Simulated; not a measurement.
# O10Sr2CsTa3, a composed functional: a self-consistent calculation at fixed positions

Program: an electronic-structure code (development build), plane waves with its own PAW datasets. The cell matches entry 1526809 of the Crystallography Open Database, at 1.000 times its volume per atom.

## Input

Lengths are in Å, energies in eV and positions fractional. Keys for the starting density, mixing and convergence are left out.

```yaml
crystal:
  lattice:
    - [3.899, 0.0, 0.0]
    - [0.0, 3.899, 0.0]
    - [0.0, 0.0, 15.5359]
  atoms:
    - { symbol: O, position: [0.0, 0.5, 0.257] }
    - { symbol: O, position: [0.5, 0.0, 0.257] }
    - { symbol: O, position: [0.0, 0.5, 0.743] }
    - { symbol: O, position: [0.5, 0.0, 0.743] }
    - { symbol: Sr, position: [0.5, 0.5, 0.1442] }
    - { symbol: Sr, position: [0.5, 0.5, 0.8558] }
    - { symbol: O, position: [0.0, 0.0, 0.396] }
    - { symbol: O, position: [0.0, 0.0, 0.604] }
    - { symbol: Cs, position: [0.5, 0.5, 0.5] }
    - { symbol: Ta, position: [0.0, 0.0, 0.2832] }
    - { symbol: Ta, position: [0.0, 0.0, 0.7168] }
    - { symbol: O, position: [0.0, 0.0, 0.128] }
    - { symbol: O, position: [0.0, 0.0, 0.872] }
    - { symbol: O, position: [0.0, 0.5, 0.0] }
    - { symbol: O, position: [0.5, 0.0, 0.0] }
    - { symbol: Ta, position: [0.0, 0.0, 0.0] }
kpoints:
  mp_grid: { grid: [5, 5, 2], shift: [0.0, 0.0, 0.5] }
magnetization:
  spin_polarized: false
scf:
  occupations: { method: fermi_dirac }
  lower_state_search: "off"
hamiltonian:
  pseudopotentials: { kind: paw }
  xc: { exchange: { rpbe: 0.82, slater: 0.18 }, correlation: lda }
basis:
  ecutwfc: 420
```

## Result

- Free energy: -48490.4357 eV per cell, -3030.6522 eV per atom (its zero depends on the PAW datasets)
- Energy extrapolated to zero smearing: -48490.4357 eV per cell
- Valence electrons: 128
- k-points at the start of the run: 6
- Spin: not polarised

Electrons near each atom are the smooth valence density's integral over a sphere (radii in Å: O 0.95, Sr 1.40, Cs 1.40, Ta 1.40). The spheres may overlap, only waves up to 11 Å⁻¹ are summed, and the values aren't ionic charges.

| Atom | Electrons |
|---|---|
| O 1 | 5.85 |
| O 2 | 5.85 |
| O 3 | 5.85 |
| O 4 | 5.85 |
| Sr 5 | 8.06 |
| Sr 6 | 8.06 |
| O 7 | 5.80 |
| O 8 | 5.80 |
| Cs 9 | 6.72 |
| Ta 10 | 12.15 |
| Ta 11 | 12.15 |
| O 12 | 5.77 |
| O 13 | 5.77 |
| O 14 | 5.88 |
| O 15 | 5.88 |
| Ta 16 | 12.12 |

Long-wave Fourier components of the smooth valence density, as its integral over the cell times exp(-iG·r), in electrons:

| h k l | d, Å | Re | Im |
|---|---|---|---|
| 0 0 1 | 15.536 | 20.3 | 0.00 |
| 0 0 2 | 7.768 | -15.1 | 0.00 |
| 0 0 3 | 5.179 | 11.8 | 0.00 |
| 0 1 0 | 3.899 | 28.8 | 0.00 |
| 1 0 0 | 3.899 | 28.8 | 0.00 |
| 0 0 4 | 3.884 | 24.3 | 0.00 |
| 0 1 1 | 3.782 | 0.81 | 0.00 |
| 0 1 -1 | 3.782 | 0.81 | 0.00 |
| 1 0 1 | 3.782 | 0.81 | 0.00 |
| 1 0 -1 | 3.782 | 0.81 | 0.00 |
| 0 1 2 | 3.485 | -5.22 | 0.00 |
| 0 1 -2 | 3.485 | -5.22 | 0.00 |
| 1 0 2 | 3.485 | -5.22 | 0.00 |
| 1 0 -2 | 3.485 | -5.22 | 0.00 |

This state isn't known to be the ground state.
